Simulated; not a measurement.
# Cr2F10Ca2, PBEsol +U: a self-consistent calculation at fixed positions

Program: an electronic-structure code (development build), plane waves with its own PAW datasets. The cell is a slab in vacuum. It was generated, and needn't be a real material.

## Input

Lengths are in Å, energies in eV and positions fractional. Keys for the starting density, mixing and convergence are left out.

```yaml
crystal:
  lattice:
    - [5.750923, 0.0, 0.0]
    - [1.922885, -5.186805, 0.0]
    - [0.0, 0.0, 23.18360168]
  atoms:
    - { symbol: Cr, position: [0.386289, 0.351699, 0.60931844], spin: 3.0 }
    - { symbol: Cr, position: [0.143441, 0.129189, 0.46361944], spin: 3.0 }
    - { symbol: F, position: [0.794524, 0.750521, 0.36663846] }
    - { symbol: F, position: [0.338741, 0.299816, 0.44830737] }
    - { symbol: F, position: [0.519013, 0.508625, 0.5815505] }
    - { symbol: F, position: [0.992129, 0.940728, 0.51220974] }
    - { symbol: Ca, position: [0.735845, 0.821141, 0.54844313] }
    - { symbol: Ca, position: [0.587516, 0.55022, 0.39395475] }
    - { symbol: F, position: [0.625731, 0.093333, 0.63336154] }
    - { symbol: F, position: [0.401628, 0.881919, 0.4700474] }
    - { symbol: F, position: [0.997708, 0.656852, 0.61597476] }
    - { symbol: F, position: [0.887824, 0.477508, 0.48552271] }
    - { symbol: F, position: [0.332053, 0.192024, 0.55303235] }
    - { symbol: F, position: [0.946506, 0.161203, 0.411147] }
kpoints:
  mp_grid: { grid: [4, 4, 1], shift: [0.0, 0.5, 0.0] }
magnetization:
  spin_polarized: true
scf:
  occupations: { method: fermi_dirac }
  lower_state_search: "off"
hamiltonian:
  pseudopotentials: { kind: paw }
  xc: pbesol
  hubbard: { projectors: atomic, sites: [{ species: Cr, l: d, u_eff: 3.56 }] }
efield:
  axis: 3
  dipole_correction: true
basis:
  ecutwfc: 420
```

## Result

- Free energy: -18291.8888 eV per cell, -1306.5635 eV per atom (its zero depends on the PAW datasets)
- Energy extrapolated to zero smearing: -18291.8886 eV per cell
- Valence electrons: 118
- k-points at the start of the run: 8
- Spin: collinear
- Total spin moment of the cell: about 6.0 μB

Electrons near each atom are the smooth valence density's integral over a sphere (radii in Å: Cr 1.40, F 0.96, Ca 1.40). The spheres may overlap, only waves up to 11 Å⁻¹ are summed, and the values aren't ionic charges. The spin moments are the program's own, from other spheres that don't overlap.

| Atom | Electrons | Spin moment, μB |
|---|---|---|
| Cr 1 | 16.57 | 1.80 |
| Cr 2 | 16.08 | 2.01 |
| F 3 | 6.68 | 0.00 |
| F 4 | 6.77 | 0.02 |
| F 5 | 7.03 | 0.06 |
| F 6 | 6.76 | 0.01 |
| Ca 7 | 8.69 | 0.00 |
| Ca 8 | 8.52 | 0.00 |
| F 9 | 6.78 | 0.02 |
| F 10 | 6.86 | 0.02 |
| F 11 | 6.67 | 0.01 |
| F 12 | 6.70 | 0.00 |
| F 13 | 6.82 | 0.02 |
| F 14 | 6.85 | 0.04 |

Long-wave Fourier components of the smooth valence density, as its integral over the cell times exp(-iG·r), in electrons:

| h k l | d, Å | Re | Im |
|---|---|---|---|
| 0 0 1 | 23.184 | -102 | 5.54 |
| 0 0 2 | 11.592 | 61.7 | -7.35 |
| 0 0 3 | 7.728 | -16.7 | 3.79 |
| 0 0 4 | 5.796 | -14.0 | 3.87 |
| 1 0 0 | 5.392 | -5.34 | -1.22 |
| 1 0 1 | 5.252 | 7.32 | -5.13 |
| 1 0 -1 | 5.252 | -2.06 | 13.2 |
| 0 1 0 | 5.187 | 0.77 | -11.5 |
| 0 1 1 | 5.062 | 2.00 | 8.41 |
| 0 1 -1 | 5.062 | -7.54 | 13.6 |
| 1 0 2 | 4.889 | -1.13 | 4.31 |
| 1 0 -2 | 4.889 | 9.44 | -24.6 |
| 0 1 2 | 4.734 | 3.81 | -3.98 |
| 0 1 -2 | 4.734 | 12.2 | -14.5 |

This state isn't known to be the ground state.
